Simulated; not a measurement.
# Hg4Cl2O6, RPBE: a self-consistent calculation at fixed positions

Program: an electronic-structure code (development build), plane waves with its own PAW datasets. The cell is a known structure type with other elements put in, at an estimated volume. It was generated, and needn't be a real material.

## Input

Lengths are in Å, energies in eV and positions fractional. Keys for the starting density, mixing and convergence are left out.

```yaml
crystal:
  lattice:
    - [5.911954, 0.0, 0.0]
    - [0.0, 10.494264, 0.0]
    - [0.0, 0.0, 3.720026]
  atoms:
    - { symbol: Hg, position: [0.1907, 0.5528, 0.0] }
    - { symbol: Hg, position: [0.8093, 0.4472, 0.0] }
    - { symbol: Hg, position: [0.8093, 0.0528, 0.0] }
    - { symbol: Hg, position: [0.1907, 0.9472, 0.0] }
    - { symbol: Cl, position: [0.4452, 0.25, 0.4991] }
    - { symbol: Cl, position: [0.5548, 0.75, 0.4991] }
    - { symbol: O, position: [0.501, 0.13, 0.878] }
    - { symbol: O, position: [0.499, 0.87, 0.878] }
    - { symbol: O, position: [0.499, 0.63, 0.878] }
    - { symbol: O, position: [0.501, 0.37, 0.878] }
    - { symbol: O, position: [0.734, 0.25, 0.438] }
    - { symbol: O, position: [0.266, 0.75, 0.438] }
kpoints:
  mp_grid: { grid: [3, 2, 5], shift: [0.5, 0.0, 0.5] }
magnetization:
  spin_polarized: false
scf:
  occupations: { method: cold, width: 0.1325 }
  lower_state_search: "off"
hamiltonian:
  pseudopotentials: { kind: paw }
  xc: rpbe
basis:
  ecutwfc: 420
```

## Result

- Free energy: -60872.2067 eV per cell, -5072.6839 eV per atom (its zero depends on the PAW datasets)
- Energy extrapolated to zero smearing: -60872.2090 eV per cell
- Valence electrons: 130
- k-points at the start of the run: 12
- Spin: not polarised

Electrons near each atom are the smooth valence density's integral over a sphere (radii in Å: Hg 1.40, Cl 1.28, O 0.95). The spheres may overlap, only waves up to 11 Å⁻¹ are summed, and the values aren't ionic charges.

| Atom | Electrons |
|---|---|
| Hg 1 | 18.66 |
| Hg 2 | 18.66 |
| Hg 3 | 18.66 |
| Hg 4 | 18.66 |
| Cl 5 | 6.39 |
| Cl 6 | 6.39 |
| O 7 | 5.53 |
| O 8 | 5.53 |
| O 9 | 5.53 |
| O 10 | 5.53 |
| O 11 | 5.55 |
| O 12 | 5.55 |

Long-wave Fourier components of the smooth valence density, as its integral over the cell times exp(-iG·r), in electrons:

| h k l | d, Å | Re | Im |
|---|---|---|---|
| 1 0 0 | 5.912 | -8.53 | 0.00 |
| 0 2 0 | 5.247 | 30.3 | 0.00 |
| 1 1 0 | 5.151 | 27.7 | 0.00 |
| 1 -1 0 | 5.151 | -27.7 | 0.00 |
| 1 2 0 | 3.924 | 27.9 | 0.00 |
| 1 -2 0 | 3.924 | 27.9 | 0.00 |
| 0 0 1 | 3.720 | 55.0 | 9.84 |
| 1 0 1 | 3.149 | 13.3 | -12.2 |
| 1 0 -1 | 3.149 | 13.3 | 12.2 |
| 0 2 1 | 3.035 | 53.6 | 2.89 |
| 0 2 -1 | 3.035 | 53.6 | -2.89 |
| 1 1 1 | 3.016 | 9.24 | -3.21 |
| 1 1 -1 | 3.016 | 9.24 | 3.21 |
| 1 -1 1 | 3.016 | -9.24 | 3.21 |

This state isn't known to be the ground state.
